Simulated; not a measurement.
# RbF3V, LDA with spin-orbit coupling: a self-consistent calculation at fixed positions

Program: an electronic-structure code (development build), plane waves with its own PAW datasets. The cell matches entry 4344528 of the Crystallography Open Database, at 0.991 times its volume per atom.

## Input

Lengths are in Å, energies in eV and positions fractional. Keys for the starting density, mixing and convergence are left out.

```yaml
crystal:
  lattice:
    - [4.169556, 0.0, 0.0]
    - [0.0, 4.169556, 0.0]
    - [0.0, 0.0, 4.169556]
  atoms:
    - { symbol: Rb, position: [0.0, 0.0, 0.0] }
    - { symbol: F, position: [0.5, 0.5, 0.0] }
    - { symbol: F, position: [0.0, 0.5, 0.5] }
    - { symbol: F, position: [0.5, 0.0, 0.5] }
    - { symbol: V, position: [0.5, 0.5, 0.5], spin: 2, spin_axis: [0.23304, -0.60302, 0.76293] }
kpoints:
  mp_grid: { grid: [4, 4, 4], shift: [0.5, 0.5, 0.5] }
magnetization:
  noncollinear: true
  spin_orbit: true
scf:
  occupations: { method: fermi_dirac }
hamiltonian:
  pseudopotentials: { kind: paw_fr }
  xc: lda
basis:
  ecutwfc: 420
```

## Result

- Free energy: -8417.5348 eV per cell, -1683.5070 eV per atom (its zero depends on the PAW datasets)
- Energy extrapolated to zero smearing: -8417.5264 eV per cell
- Valence electrons: 43
- k-points at the start of the run: 32
- Spin: spinor wavefunctions
- Total spin moment of the cell: about (0.7, -1.8, 2.3) μB

Electrons near each atom are the smooth valence density's integral over a sphere (radii in Å: Rb 1.40, F 0.96, V 1.40). The spheres may overlap, only waves up to 11 Å⁻¹ are summed, and the values aren't ionic charges. The spin moments are the program's own, under a smooth weight round each atom that overlaps its neighbours', so an atom can show some of a neighbour's spin and they needn't add up to the total.

| Atom | Electrons | Spin moment (x, y, z), μB |
|---|---|---|
| Rb 1 | 7.47 | 0.00, 0.00, 0.00 |
| F 2 | 6.70 | 0.05, -0.13, 0.17 |
| F 3 | 6.70 | 0.05, -0.13, 0.17 |
| F 4 | 6.70 | 0.05, -0.13, 0.17 |
| V 5 | 12.31 | 0.56, -1.44, 1.82 |

Long-wave Fourier components of the smooth valence density, as its integral over the cell times exp(-iG·r), in electrons:

| h k l | d, Å | Re | Im |
|---|---|---|---|
| 0 0 1 | 4.170 | -10.4 | 0.00 |
| 0 1 0 | 4.170 | -10.4 | 0.00 |
| 1 0 0 | 4.170 | -10.4 | 0.00 |
| 0 1 1 | 2.948 | 6.90 | 0.00 |
| 0 1 -1 | 2.948 | 6.90 | 0.00 |
| 1 0 1 | 2.948 | 6.90 | 0.00 |
| 1 0 -1 | 2.948 | 6.90 | 0.00 |
| 1 1 0 | 2.948 | 6.90 | 0.00 |
| 1 -1 0 | 2.948 | 6.90 | 0.00 |
| 1 1 1 | 2.407 | 10.0 | 0.00 |
| 1 1 -1 | 2.407 | 10.0 | 0.00 |
| 1 -1 1 | 2.407 | 10.0 | 0.00 |
| 1 -1 -1 | 2.407 | 10.0 | 0.00 |
| 0 0 2 | 2.085 | 20.6 | 0.00 |

This state isn't known to be the ground state.
